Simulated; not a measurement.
# O4Zr2, r2SCAN: a self-consistent calculation at fixed positions

Program: an electronic-structure code (development build), plane waves with its own PAW datasets. The cell is strained, with displaced atoms. It was generated, and needn't be a real material.

## Input

Lengths are in Å, energies in eV and positions fractional. Keys for the starting density, mixing and convergence are left out.

```yaml
crystal:
  lattice:
    - [3.61745618, 0.00797393, -0.01656233]
    - [0.00797393, 3.61872872, -0.0050844]
    - [-0.02389528, -0.00733551, 5.27987614]
  atoms:
    - { symbol: O, position: [0.99996837, 0.5097694, 0.05129641] }
    - { symbol: O, position: [0.99006553, 0.49149755, 0.54070514] }
    - { symbol: O, position: [0.49665398, 0.01741816, 0.44087571] }
    - { symbol: O, position: [0.50795621, 0.00541344, 0.95058257] }
    - { symbol: Zr, position: [0.01330276, 0.00545688, 0.99451171] }
    - { symbol: Zr, position: [0.50834212, 0.50148464, 0.50130724] }
kpoints:
  mp_grid: { grid: [5, 5, 4], shift: [0.5, 0.5, 0.0] }
magnetization:
  spin_polarized: false
scf:
  occupations: { method: cold, width: 0.132 }
  lower_state_search: "off"
hamiltonian:
  pseudopotentials: { kind: paw }
  xc: r2scan
basis:
  ecutwfc: 500
```

## Result

- Free energy: -10667.3644 eV per cell, -1777.8941 eV per atom (its zero depends on the PAW datasets)
- Energy extrapolated to zero smearing: -10667.3644 eV per cell
- Valence electrons: 48
- k-points at the start of the run: 51
- Spin: not polarised

Electrons near each atom are the smooth valence density's integral over a sphere (radii in Å: O 0.95, Zr 1.40). The spheres may overlap, only waves up to 11 Å⁻¹ are summed, and the values aren't ionic charges.

| Atom | Electrons |
|---|---|
| O 1 | 6.01 |
| O 2 | 6.05 |
| O 3 | 6.01 |
| O 4 | 6.03 |
| Zr 5 | 11.73 |
| Zr 6 | 11.81 |

Long-wave Fourier components of the smooth valence density, as its integral over the cell times exp(-iG·r), in electrons:

| h k l | d, Å | Re | Im |
|---|---|---|---|
| 0 0 1 | 5.280 | 0.00 | -0.30 |
| 0 1 0 | 3.619 | -0.03 | -0.86 |
| 1 0 0 | 3.617 | -0.02 | 0.25 |
| 1 0 -1 | 2.997 | 11.8 | -0.90 |
| 0 1 -1 | 2.989 | 11.9 | 0.38 |
| 0 1 1 | 2.981 | 12.0 | 0.76 |
| 1 0 1 | 2.971 | 11.3 | -0.65 |
| 0 0 2 | 2.640 | 24.1 | 0.98 |
| 1 1 0 | 2.564 | -6.76 | -0.39 |
| 1 -1 0 | 2.553 | -6.74 | -1.21 |
| 1 1 -1 | 2.314 | -0.29 | -0.23 |
| 1 -1 -1 | 2.302 | 0.21 | -0.30 |
| 1 1 1 | 2.299 | 0.18 | 1.00 |
| 1 -1 1 | 2.294 | -0.28 | 0.89 |

This state isn't known to be the ground state.
